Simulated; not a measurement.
# TlBiRb2Cl6, r2SCAN: a self-consistent calculation at fixed positions

Program: an electronic-structure code (development build), plane waves with its own PAW datasets. The cell is a known structure type with other elements put in, at an estimated volume. It was generated, and needn't be a real material.

## Input

Lengths are in Å, energies in eV and positions fractional. Keys for the starting density, mixing and convergence are left out.

```yaml
crystal:
  lattice:
    - [0.0, 5.496373, 5.496373]
    - [5.496373, 0.0, 5.496373]
    - [5.496373, 5.496373, 0.0]
  atoms:
    - { symbol: Tl, position: [0.0, 0.0, 0.0] }
    - { symbol: Bi, position: [0.5, 0.5, 0.5] }
    - { symbol: Rb, position: [0.25, 0.25, 0.25] }
    - { symbol: Rb, position: [0.75, 0.75, 0.75] }
    - { symbol: Cl, position: [0.7477, 0.2523, 0.2523] }
    - { symbol: Cl, position: [0.2523, 0.7477, 0.2523] }
    - { symbol: Cl, position: [0.2523, 0.7477, 0.7477] }
    - { symbol: Cl, position: [0.7477, 0.2523, 0.7477] }
    - { symbol: Cl, position: [0.2523, 0.2523, 0.7477] }
    - { symbol: Cl, position: [0.7477, 0.7477, 0.2523] }
kpoints:
  mp_grid: { grid: [3, 3, 3], shift: [0.0, 0.0, 0.0] }
magnetization:
  spin_polarized: false
scf:
  occupations: { method: fermi_dirac }
  lower_state_search: "off"
hamiltonian:
  pseudopotentials: { kind: paw }
  xc: r2scan
basis:
  ecutwfc: 500
```

## Result

- Free energy: -36942.1903 eV per cell, -3694.2190 eV per atom (its zero depends on the PAW datasets)
- Energy extrapolated to zero smearing: -36942.1901 eV per cell
- Valence electrons: 88
- k-points at the start of the run: 4
- Spin: not polarised

Electrons near each atom are the smooth valence density's integral over a sphere (radii in Å: Tl 1.40, Bi 1.40, Rb 1.40, Cl 1.28). The spheres may overlap, only waves up to 11 Å⁻¹ are summed, and the values aren't ionic charges.

| Atom | Electrons |
|---|---|
| Tl 1 | 11.30 |
| Bi 2 | 12.57 |
| Rb 3 | 7.42 |
| Rb 4 | 7.42 |
| Cl 5 | 6.23 |
| Cl 6 | 6.23 |
| Cl 7 | 6.23 |
| Cl 8 | 6.23 |
| Cl 9 | 6.23 |
| Cl 10 | 6.23 |

Long-wave Fourier components of the smooth valence density, as its integral over the cell times exp(-iG·r), in electrons:

| h k l | d, Å | Re | Im |
|---|---|---|---|
| 0 0 1 | 6.347 | -1.99 | 0.00 |
| 0 1 0 | 6.347 | -1.99 | 0.00 |
| 1 0 0 | 6.347 | -1.99 | 0.00 |
| 1 1 1 | 6.347 | -1.99 | 0.00 |
| 0 1 1 | 5.496 | 20.4 | 0.00 |
| 1 0 1 | 5.496 | 20.4 | 0.00 |
| 1 1 0 | 5.496 | 20.4 | 0.00 |
| 0 1 -1 | 3.886 | 19.7 | 0.00 |
| 1 0 -1 | 3.886 | 19.7 | 0.00 |
| 1 1 2 | 3.886 | 19.7 | 0.00 |
| 1 2 1 | 3.886 | 19.7 | 0.00 |
| 1 -1 0 | 3.886 | 19.7 | 0.00 |
| 2 1 1 | 3.886 | 19.7 | 0.00 |
| 0 1 2 | 3.314 | -0.81 | 0.00 |

This state isn't known to be the ground state.
